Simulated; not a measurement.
# YFe2Si2, r2SCANh: a self-consistent calculation at fixed positions

Program: an electronic-structure code (development build), plane waves with its own PAW datasets. The cell is a known structure type with other elements put in, at an estimated volume. It was generated, and needn't be a real material.

## Input

Lengths are in Å, energies in eV and positions fractional. Keys for the starting density, mixing and convergence are left out.

```yaml
crystal:
  lattice:
    - [0.0, 4.122425, 0.0]
    - [4.122425, 0.0, 0.0]
    - [2.061213, 2.061213, -4.730368]
  atoms:
    - { symbol: "Y", position: [0.0, 0.0, 0.0], spin: 0.0 }
    - { symbol: Fe, position: [0.75, 0.25, 0.5], spin: 4.0 }
    - { symbol: Fe, position: [0.25, 0.75, 0.5], spin: -4.0 }
    - { symbol: Si, position: [0.375, 0.375, 0.25], spin: 0.0 }
    - { symbol: Si, position: [0.625, 0.625, 0.75], spin: 0.0 }
kpoints:
  mp_grid: { grid: [3, 3, 2], shift: [0, 0, 0] }
magnetization:
  spin_polarized: true
scf:
  occupations: { method: gaussian, width: 0.2142 }
hamiltonian:
  pseudopotentials: { kind: paw }
  xc: r2scanh
basis:
  ecutwfc: 500
```

## Result

The hybrid ran on the mesh above. Its free energy and density were then corrected to a 5×5×4 mesh, by adding the change that an r2SCAN run showed between the two meshes.

- Free energy: -14109.7657 eV per cell, -2821.9531 eV per atom (its zero depends on the PAW datasets)
- Valence electrons: 51
- Spin: collinear
- Total spin moment of the cell: about 0.1 μB

Electrons near each atom are the smooth valence density's integral over a sphere (radii in Å: Y 1.40, Fe 1.40, Si 1.40). The spheres may overlap, only waves up to 11 Å⁻¹ are summed, and the values aren't ionic charges. The spin moments are the program's own, from other spheres that don't overlap.

| Atom | Electrons | Spin moment, μB |
|---|---|---|
| Y 1 | 8.84 | 0.01 |
| Fe 2 | 15.83 | 2.44 |
| Fe 3 | 15.84 | -2.40 |
| Si 4 | 3.75 | -0.01 |
| Si 5 | 3.76 | 0.02 |

Long-wave Fourier components of the smooth valence density, as its integral over the cell times exp(-iG·r), in electrons:

| h k l | d, Å | Re | Im |
|---|---|---|---|
| 0 0 1 | 4.730 | -19.9 | 0.00 |
| 0 1 0 | 3.779 | 3.98 | 0.00 |
| 1 0 0 | 3.779 | 4.03 | 0.00 |
| 0 1 1 | 3.779 | 3.98 | 0.00 |
| 1 0 1 | 3.779 | 4.03 | 0.01 |
| 1 -1 0 | 2.915 | -15.5 | 0.00 |
| 1 1 1 | 2.915 | -15.5 | 0.00 |
| 0 1 2 | 2.505 | 4.93 | 0.00 |
| 0 1 -1 | 2.505 | 4.93 | 0.00 |
| 1 0 2 | 2.505 | 4.86 | -0.01 |
| 1 0 -1 | 2.505 | 4.87 | 0.00 |
| 1 1 0 | 2.482 | 24.2 | 0.00 |
| 1 1 2 | 2.482 | 24.2 | 0.00 |
| 1 -1 1 | 2.482 | 24.2 | 0.00 |

This state isn't known to be the ground state.
